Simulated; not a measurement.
# ZnWO6Sr2, a composed functional: a self-consistent calculation at fixed positions

Program: an electronic-structure code (development build), plane waves with its own PAW datasets. The cell matches entry 1541623 of the Crystallography Open Database, at 0.982 times its volume per atom.

## Input

Lengths are in Å, energies in eV and positions fractional. Keys for the starting density, mixing and convergence are left out.

```yaml
crystal:
  lattice:
    - [0.0, 3.954277, 3.954277]
    - [3.954277, 0.0, 3.954277]
    - [3.954277, 3.954277, 0.0]
  atoms:
    - { symbol: Zn, position: [0.5, 0.5, 0.5] }
    - { symbol: W, position: [0.0, 0.0, 0.0] }
    - { symbol: O, position: [0.725, 0.275, 0.275] }
    - { symbol: O, position: [0.275, 0.725, 0.275] }
    - { symbol: O, position: [0.275, 0.725, 0.725] }
    - { symbol: O, position: [0.725, 0.275, 0.725] }
    - { symbol: O, position: [0.275, 0.275, 0.725] }
    - { symbol: O, position: [0.725, 0.725, 0.275] }
    - { symbol: Sr, position: [0.25, 0.25, 0.25] }
    - { symbol: Sr, position: [0.75, 0.75, 0.75] }
kpoints:
  mp_grid: { grid: [2, 2, 2], shift: [0, 0, 0] }
magnetization:
  spin_polarized: false
scf:
  occupations: { method: fermi_dirac }
hamiltonian:
  pseudopotentials: { kind: paw }
  xc:
    exchange: pbe
    correlation: pbe
    exx: { coeff: 0.137, omega: 0.198 }
basis:
  ecutwfc: 420
```

## Result

The hybrid ran on the mesh above. Its free energy and density were then corrected to a 4×4×4 mesh, by adding the change that a PBE run showed between the two meshes.

- Free energy: -24200.3594 eV per cell, -2420.0359 eV per atom (its zero depends on the PAW datasets)
- Valence electrons: 82
- k-points at the start of the run: 3
- Spin: not polarised

Electrons near each atom are the smooth valence density's integral over a sphere (radii in Å: Zn 1.40, W 1.40, O 0.95, Sr 1.40). The spheres may overlap, only waves up to 11 Å⁻¹ are summed, and the values aren't ionic charges.

| Atom | Electrons |
|---|---|
| Zn 1 | 14.57 |
| W 2 | 12.00 |
| O 3 | 5.70 |
| O 4 | 5.70 |
| O 5 | 5.70 |
| O 6 | 5.70 |
| O 7 | 5.70 |
| O 8 | 5.70 |
| Sr 9 | 8.01 |
| Sr 10 | 8.01 |

Long-wave Fourier components of the smooth valence density, as its integral over the cell times exp(-iG·r), in electrons:

| h k l | d, Å | Re | Im |
|---|---|---|---|
| 0 0 1 | 4.566 | -5.04 | 0.00 |
| 0 1 0 | 4.566 | -5.04 | 0.00 |
| 1 0 0 | 4.566 | -5.04 | 0.00 |
| 1 1 1 | 4.566 | -5.04 | 0.00 |
| 0 1 1 | 3.954 | 17.2 | 0.00 |
| 1 0 1 | 3.954 | 17.2 | 0.00 |
| 1 1 0 | 3.954 | 17.2 | 0.00 |
| 0 1 -1 | 2.796 | 15.3 | 0.00 |
| 1 0 -1 | 2.796 | 15.3 | 0.00 |
| 1 1 2 | 2.796 | 15.3 | 0.00 |
| 1 2 1 | 2.796 | 15.3 | 0.00 |
| 1 -1 0 | 2.796 | 15.3 | 0.00 |
| 2 1 1 | 2.796 | 15.3 | 0.00 |
| 1 2 2 | 2.385 | -1.07 | 0.00 |

This state isn't known to be the ground state.
